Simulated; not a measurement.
# HfCo5, PBE: a self-consistent calculation at fixed positions

Program: an electronic-structure code (development build), plane waves with its own PAW datasets. The cell is a known structure type with other elements put in, then strained and with its atoms displaced. It was generated, and needn't be a real material.

## Input

Lengths are in Å, energies in eV and positions fractional. Keys for the starting density, mixing and convergence are left out.

```yaml
crystal:
  lattice:
    - [4.858745, -0.038368, -0.045924]
    - [-2.462601, 4.044996, 0.002199]
    - [-0.036394, -0.019, 3.813703]
  atoms:
    - { symbol: Hf, position: [0.005372, 0.99335, 0.980004] }
    - { symbol: Co, position: [0.352781, 0.661013, 0.991359] }
    - { symbol: Co, position: [0.652983, 0.314355, 0.013745] }
    - { symbol: Co, position: [0.494984, 0.986569, 0.495537] }
    - { symbol: Co, position: [0.503762, 0.504242, 0.488935] }
    - { symbol: Co, position: [0.000701, 0.507938, 0.498337] }
kpoints:
  mp_grid: { grid: [4, 5, 5], shift: [0.0, 0.5, 0.5] }
magnetization:
  spin_polarized: false
scf:
  occupations: { method: cold, width: 0.0692 }
  lower_state_search: "off"
hamiltonian:
  pseudopotentials: { kind: paw }
  xc: pbe
basis:
  ecutwfc: 420
```

## Result

- Free energy: -41352.2524 eV per cell, -6892.0421 eV per atom (its zero depends on the PAW datasets)
- Energy extrapolated to zero smearing: -41352.2540 eV per cell
- Valence electrons: 111
- k-points at the start of the run: 51
- Spin: not polarised

Electrons near each atom are the smooth valence density's integral over a sphere (radii in Å: Hf 1.40, Co 1.39). The spheres may overlap, only waves up to 11 Å⁻¹ are summed, and the values aren't ionic charges.

| Atom | Electrons |
|---|---|
| Hf 1 | 23.93 |
| Co 2 | 17.26 |
| Co 3 | 17.21 |
| Co 4 | 17.28 |
| Co 5 | 17.17 |
| Co 6 | 17.12 |

Long-wave Fourier components of the smooth valence density, as its integral over the cell times exp(-iG·r), in electrons:

| h k l | d, Å | Re | Im |
|---|---|---|---|
| 1 -1 0 | 4.189 | -6.55 | -0.19 |
| 1 0 0 | 4.130 | -10.7 | -0.57 |
| 0 1 0 | 4.025 | -7.14 | 2.13 |
| 0 0 1 | 3.813 | 5.76 | 0.54 |
| 1 -1 -1 | 2.836 | 19.3 | -2.35 |
| 1 0 -1 | 2.832 | 12.9 | -3.54 |
| 1 -1 1 | 2.804 | 16.4 | 1.70 |
| 0 1 -1 | 2.783 | 18.8 | -4.87 |
| 1 0 1 | 2.772 | 15.6 | 3.15 |
| 0 1 1 | 2.754 | 15.6 | 0.64 |
| 2 -1 0 | 2.429 | 25.2 | -4.55 |
| 1 -2 0 | 2.365 | 24.8 | -3.23 |
| 1 1 0 | 2.333 | 24.7 | 0.17 |
| 2 -2 0 | 2.095 | 30.4 | 0.28 |

This state isn't known to be the ground state.
